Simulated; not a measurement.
# Y2Sb2Ni2, a composed functional: a self-consistent calculation at fixed positions

Program: an electronic-structure code (development build), plane waves with its own PAW datasets. The cell is strained, with displaced atoms. It was generated, and needn't be a real material.

## Input

Lengths are in Å, energies in eV and positions fractional. Keys for the starting density, mixing and convergence are left out.

```yaml
crystal:
  lattice:
    - [-3.221321, 6.440815, 3.220153]
    - [3.222602, 0.000557, 3.22032]
    - [3.223484, 3.221652, -0.000325]
  atoms:
    - { symbol: "Y", position: [0.238276, 0.717912, 0.521794] }
    - { symbol: "Y", position: [0.770404, 0.253496, 0.502034] }
    - { symbol: Sb, position: [0.995732, 0.015573, 0.990729] }
    - { symbol: Sb, position: [0.491905, 0.514445, 0.979197] }
    - { symbol: Ni, position: [0.11908, 0.341018, 0.276447], spin: 2.0 }
    - { symbol: Ni, position: [0.633091, 0.87634, 0.258783], spin: 2.0 }
kpoints:
  mp_grid: { grid: [1, 3, 3], shift: [0, 0, 0] }
magnetization:
  spin_polarized: true
scf:
  occupations: { method: cold, width: 0.023 }
hamiltonian:
  pseudopotentials: { kind: paw }
  xc: { preset: r2scan0, exx: 0.331 }
basis:
  ecutwfc: 500
```

## Result

The hybrid ran on the mesh above. Its free energy and density were then corrected to a 3×5×5 mesh, by adding the change that an r2SCAN run showed between the two meshes.

- Free energy: -32405.3967 eV per cell, -5400.8994 eV per atom (its zero depends on the PAW datasets)
- Valence electrons: 88
- k-points at the start of the run: 5
- Spin: collinear, with every site's spin moment under 0.01 μB

Electrons near each atom are the smooth valence density's integral over a sphere (radii in Å: Y 1.40, Sb 1.40, Ni 1.38). The spheres may overlap, only waves up to 11 Å⁻¹ are summed, and the values aren't ionic charges.

| Atom | Electrons |
|---|---|
| Y 1 | 8.82 |
| Y 2 | 8.86 |
| Sb 3 | 13.30 |
| Sb 4 | 13.18 |
| Ni 5 | 17.84 |
| Ni 6 | 17.70 |

Long-wave Fourier components of the smooth valence density, as the integral over the cell of the density times exp(-iG·r), in electrons:

| h k l | d, Å | Re | Im |
|---|---|---|---|
| 1 0 0 | 7.438 | 2.95 | 0.70 |
| 0 1 1 | 3.887 | -0.53 | -2.00 |
| 1 0 1 | 3.885 | -0.60 | -0.72 |
| 0 1 0 | 3.884 | 1.13 | -2.37 |
| 0 0 1 | 3.720 | 4.61 | -27.0 |
| 1 1 1 | 3.720 | 8.53 | 30.9 |
| 1 -1 0 | 3.719 | 11.2 | 34.1 |
| 2 0 0 | 3.719 | 7.78 | -27.7 |
| 1 -1 -1 | 3.223 | 1.60 | 0.21 |
| 2 0 1 | 3.221 | 1.35 | 5.31 |
| 1 1 0 | 3.220 | 1.80 | -3.05 |
| 1 0 -1 | 2.957 | -3.77 | 2.09 |
| 2 -1 0 | 2.956 | -0.45 | -0.67 |
| 2 1 1 | 2.956 | -5.19 | 1.85 |

This state isn't known to be the ground state.
